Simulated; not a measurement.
# F8Cs2As2, r2SCAN: a self-consistent calculation at fixed positions

Program: an electronic-structure code (development build), plane waves with its own PAW datasets. The cell is a slab in vacuum. It was generated, and needn't be a real material.

## Input

Lengths are in Å, energies in eV and positions fractional. Keys for the starting density, mixing and convergence are left out.

```yaml
crystal:
  lattice:
    - [8.357984, 0.0, 0.0]
    - [2.470169, 8.422536, 0.0]
    - [0.0, 0.0, 20.26602524]
  atoms:
    - { symbol: F, position: [0.602331, 0.666564, 0.48808471] }
    - { symbol: F, position: [0.856211, 0.200143, 0.56882006] }
    - { symbol: Cs, position: [0.245348, 0.672742, 0.56384127] }
    - { symbol: Cs, position: [0.160763, 0.182932, 0.42731659] }
    - { symbol: F, position: [0.81184, 0.799659, 0.55054877] }
    - { symbol: F, position: [0.615474, 0.089132, 0.46897847] }
    - { symbol: As, position: [0.767885, 0.596659, 0.54323331] }
    - { symbol: As, position: [0.612336, 0.313482, 0.44431077] }
    - { symbol: F, position: [0.186892, 0.813709, 0.41942117] }
    - { symbol: F, position: [0.205152, 0.048812, 0.58057883] }
    - { symbol: F, position: [0.929641, 0.549041, 0.48495052] }
    - { symbol: F, position: [0.438478, 0.345418, 0.49270109] }
kpoints:
  mp_grid: { grid: [3, 2, 1], shift: [0.0, 0.5, 0.0] }
magnetization:
  spin_polarized: false
scf:
  occupations: { method: fermi_dirac, width: 0.01 }
  lower_state_search: "off"
hamiltonian:
  pseudopotentials: { kind: paw }
  xc: r2scan
efield:
  axis: 3
  dipole_correction: true
basis:
  ecutwfc: 500
```

## Result

- Free energy: -27575.6330 eV per cell, -2297.9694 eV per atom (its zero depends on the PAW datasets)
- Energy extrapolated to zero smearing: -27575.6280 eV per cell
- Valence electrons: 104
- k-points at the start of the run: 3
- Spin: not polarised

Electrons near each atom are the smooth valence density's integral over a sphere (radii in Å: F 0.96, Cs 1.40, As 1.40). The spheres may overlap, only waves up to 11 Å⁻¹ are summed, and the values aren't ionic charges.

| Atom | Electrons |
|---|---|
| F 1 | 6.74 |
| F 2 | 6.49 |
| Cs 3 | 6.66 |
| Cs 4 | 6.66 |
| F 5 | 6.65 |
| F 6 | 6.60 |
| As 7 | 14.80 |
| As 8 | 14.21 |
| F 9 | 6.60 |
| F 10 | 6.54 |
| F 11 | 6.75 |
| F 12 | 6.77 |

Long-wave Fourier components of the smooth valence density, as the integral over the cell of the density times exp(-iG·r), in electrons:

| h k l | d, Å | Re | Im |
|---|---|---|---|
| 0 0 1 | 20.266 | -97.0 | 0.82 |
| 0 0 2 | 10.133 | 77.7 | -1.50 |
| 0 1 0 | 8.422 | -10.9 | -2.02 |
| 1 0 0 | 8.020 | -3.83 | 16.5 |
| 0 1 1 | 7.778 | 4.86 | 1.27 |
| 0 1 -1 | 7.778 | 18.6 | 1.85 |
| 1 0 1 | 7.457 | 1.35 | -11.7 |
| 1 0 -1 | 7.457 | 8.07 | -23.1 |
| 1 1 0 | 6.850 | 5.54 | -5.74 |
| 0 0 3 | 6.755 | -51.4 | 1.82 |
| 1 1 1 | 6.489 | 1.13 | 0.73 |
| 1 1 -1 | 6.489 | -8.80 | 8.43 |
| 0 1 2 | 6.477 | -0.99 | 0.22 |
| 0 1 -2 | 6.477 | -26.4 | -0.95 |

This state isn't known to be the ground state.
